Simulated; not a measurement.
# F12Mn2Rb3CsNa2, a composed functional: a self-consistent calculation at fixed positions

Program: an electronic-structure code (development build), plane waves with its own PAW datasets. The cell is a crystal's, with a point defect. It was generated, and needn't be a real material.

## Input

Lengths are in Å, energies in eV and positions fractional. Keys for the starting density, mixing and convergence are left out.

```yaml
crystal:
  lattice:
    - [-2.983957, 2.992859, 4.377467]
    - [5.966004, -0.004621, 0.001852]
    - [2.974715, 8.948277, -4.363084]
  atoms:
    - { symbol: F, position: [0.34966, 0.225527, 0.8874] }
    - { symbol: F, position: [0.850034, 0.232714, 0.392592] }
    - { symbol: F, position: [0.164118, 0.78344, 0.607901] }
    - { symbol: F, position: [0.639976, 0.74568, 0.116644] }
    - { symbol: Mn, position: [0.014624, 0.001411, 0.001776] }
    - { symbol: Mn, position: [0.506574, 0.000595, 0.506584] }
    - { symbol: Rb, position: [0.120041, 0.249601, 0.6319] }
    - { symbol: Rb, position: [0.638636, 0.26421, 0.121851] }
    - { symbol: Rb, position: [0.36552, 0.765743, 0.866886] }
    - { symbol: Cs, position: [0.879331, 0.749675, 0.370222] }
    - { symbol: F, position: [0.104848, 0.222949, 0.107564] }
    - { symbol: F, position: [0.609384, 0.236809, 0.603003] }
    - { symbol: F, position: [0.110567, 0.77729, 0.114573] }
    - { symbol: F, position: [0.620401, 0.791061, 0.607475] }
    - { symbol: F, position: [0.396821, 0.79582, 0.376544] }
    - { symbol: F, position: [0.896061, 0.787129, 0.886121] }
    - { symbol: F, position: [0.407424, 0.234318, 0.384321] }
    - { symbol: F, position: [0.876206, 0.207568, 0.896468] }
    - { symbol: Na, position: [0.243459, 0.500204, 0.246416] }
    - { symbol: Na, position: [0.743524, 0.481324, 0.749361] }
kpoints:
  mp_grid: { grid: [4, 4, 2], shift: [0.5, 0.5, 0.0] }
magnetization:
  spin_polarized: false
scf:
  occupations: { method: fermi_dirac }
  lower_state_search: "off"
hamiltonian:
  pseudopotentials: { kind: paw }
  xc: { exchange: r2scan, correlation: pbe }
total_charge: -1
basis:
  ecutwfc: 500
```

## Result

- Free energy: -36034.0052 eV per cell, -1801.7003 eV per atom (its zero depends on the PAW datasets)
- Energy extrapolated to zero smearing: -36033.6903 eV per cell
- Valence electrons: 169
- k-points at the start of the run: 16
- Spin: not polarised

Electrons near each atom are the smooth valence density's integral over a sphere (radii in Å: F 0.96, Mn 1.40, Rb 1.40, Cs 1.40, Na 1.40). The spheres may overlap, only waves up to 11 Å⁻¹ are summed, and the values aren't ionic charges.

| Atom | Electrons |
|---|---|
| F 1 | 6.77 |
| F 2 | 6.77 |
| F 3 | 6.77 |
| F 4 | 6.75 |
| Mn 5 | 15.64 |
| Mn 6 | 15.74 |
| Rb 7 | 7.48 |
| Rb 8 | 7.49 |
| Rb 9 | 7.48 |
| Cs 10 | 6.76 |
| F 11 | 6.81 |
| F 12 | 6.82 |
| F 13 | 6.81 |
| F 14 | 6.81 |
| F 15 | 6.77 |
| F 16 | 6.79 |
| F 17 | 6.78 |
| F 18 | 6.78 |
| Na 19 | 8.34 |
| Na 20 | 8.30 |

Long-wave Fourier components of the smooth valence density, as its integral over the cell times exp(-iG·r), in electrons:

| h k l | d, Å | Re | Im |
|---|---|---|---|
| 0 0 1 | 9.852 | 0.46 | -0.27 |
| 1 0 0 | 5.246 | -0.79 | -0.02 |
| 1 -1 0 | 5.109 | -2.36 | -2.08 |
| 0 1 1 | 5.104 | 0.70 | 3.07 |
| 1 0 1 | 4.937 | 22.9 | -2.40 |
| 0 1 0 | 4.931 | 23.0 | -2.10 |
| 1 -1 -1 | 4.928 | 22.4 | -1.09 |
| 0 0 2 | 4.926 | 22.1 | -2.10 |
| 1 0 -1 | 4.375 | 42.3 | -2.02 |
| 1 -1 1 | 4.223 | 43.4 | -1.50 |
| 0 1 2 | 4.217 | 43.2 | -0.59 |
| 0 1 -1 | 3.938 | -1.24 | -2.07 |
| 1 -1 -2 | 3.933 | -0.63 | 0.49 |
| 1 0 2 | 3.883 | 1.05 | 1.01 |

This state isn't known to be the ground state.
